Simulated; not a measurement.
# CaSnB2O6, a composed functional: a self-consistent calculation at fixed positions

Program: an electronic-structure code (development build), plane waves with its own PAW datasets. The cell is a slab in vacuum. It was generated, and needn't be a real material.

## Input

Lengths are in Å, energies in eV and positions fractional. Keys for the starting density, mixing and convergence are left out.

```yaml
crystal:
  lattice:
    - [4.850911, 0.0, 0.0]
    - [2.368208, 5.492472, 0.0]
    - [0.0, 0.0, 20.27970763]
  atoms:
    - { symbol: Ca, position: [0.857648, 0.900658, 0.47656968] }
    - { symbol: Sn, position: [0.176981, 0.321732, 0.57443604] }
    - { symbol: B, position: [0.544099, 0.575211, 0.52919447] }
    - { symbol: B, position: [0.19361, 0.251033, 0.43115855] }
    - { symbol: O, position: [0.374927, 0.55496, 0.58086181] }
    - { symbol: O, position: [0.773804, 0.622191, 0.5352032] }
    - { symbol: O, position: [0.367091, 0.667979, 0.46493461] }
    - { symbol: O, position: [0.918985, 0.110397, 0.5785169] }
    - { symbol: O, position: [0.888069, 0.248119, 0.41913819] }
    - { symbol: O, position: [0.332738, 0.191091, 0.48989309] }
kpoints:
  mp_grid: { grid: [4, 4, 1], shift: [0.0, 0.5, 0.0] }
magnetization:
  spin_polarized: false
scf:
  occupations: { method: fermi_dirac, width: 0.0316 }
  lower_state_search: "off"
hamiltonian:
  pseudopotentials: { kind: paw }
  xc:
    exchange: { pbe: { weight: 1.0, kappa: 1.062, mu: 0.1854 } }
    correlation: lyp
efield:
  axis: 3
  dipole_correction: true
  amplitude: 0.009
basis:
  ecutwfc: 420
```

## Result

- Free energy: -11511.7584 eV per cell, -1151.1758 eV per atom (its zero depends on the PAW datasets)
- Energy extrapolated to zero smearing: -11511.7550 eV per cell
- Valence electrons: 66
- k-points at the start of the run: 8
- Spin: not polarised

Electrons near each atom are the smooth valence density's integral over a sphere (radii in Å: Ca 1.40, Sn 1.40, B 1.15, O 0.95). The spheres may overlap, only waves up to 11 Å⁻¹ are summed, and the values aren't ionic charges.

| Atom | Electrons |
|---|---|
| Ca 1 | 8.49 |
| Sn 2 | 12.49 |
| B 3 | 5.38 |
| B 4 | 3.75 |
| O 5 | 5.84 |
| O 6 | 5.99 |
| O 7 | 5.65 |
| O 8 | 5.46 |
| O 9 | 5.57 |
| O 10 | 5.95 |

Long-wave Fourier components of the smooth valence density, as its integral over the cell times exp(-iG·r), in electrons:

| h k l | d, Å | Re | Im |
|---|---|---|---|
| 0 0 1 | 20.280 | -60.8 | 6.52 |
| 0 0 2 | 10.140 | 46.8 | -10.9 |
| 0 0 3 | 6.760 | -28.1 | 11.9 |
| 0 1 0 | 5.492 | -6.12 | -10.2 |
| 0 1 1 | 5.301 | 7.31 | 3.92 |
| 0 1 -1 | 5.301 | 3.26 | 12.5 |
| 0 0 4 | 5.070 | 9.62 | -9.25 |
| 0 1 2 | 4.830 | -6.67 | 4.73 |
| 0 1 -2 | 4.830 | 0.64 | -10.6 |
| 1 0 0 | 4.455 | 7.57 | -5.77 |
| 1 1 0 | 4.420 | -0.32 | -1.38 |
| 1 0 1 | 4.351 | -2.33 | 5.33 |
| 1 0 -1 | 4.351 | -10.5 | 4.60 |
| 1 1 1 | 4.319 | -0.25 | -1.40 |

This state isn't known to be the ground state.
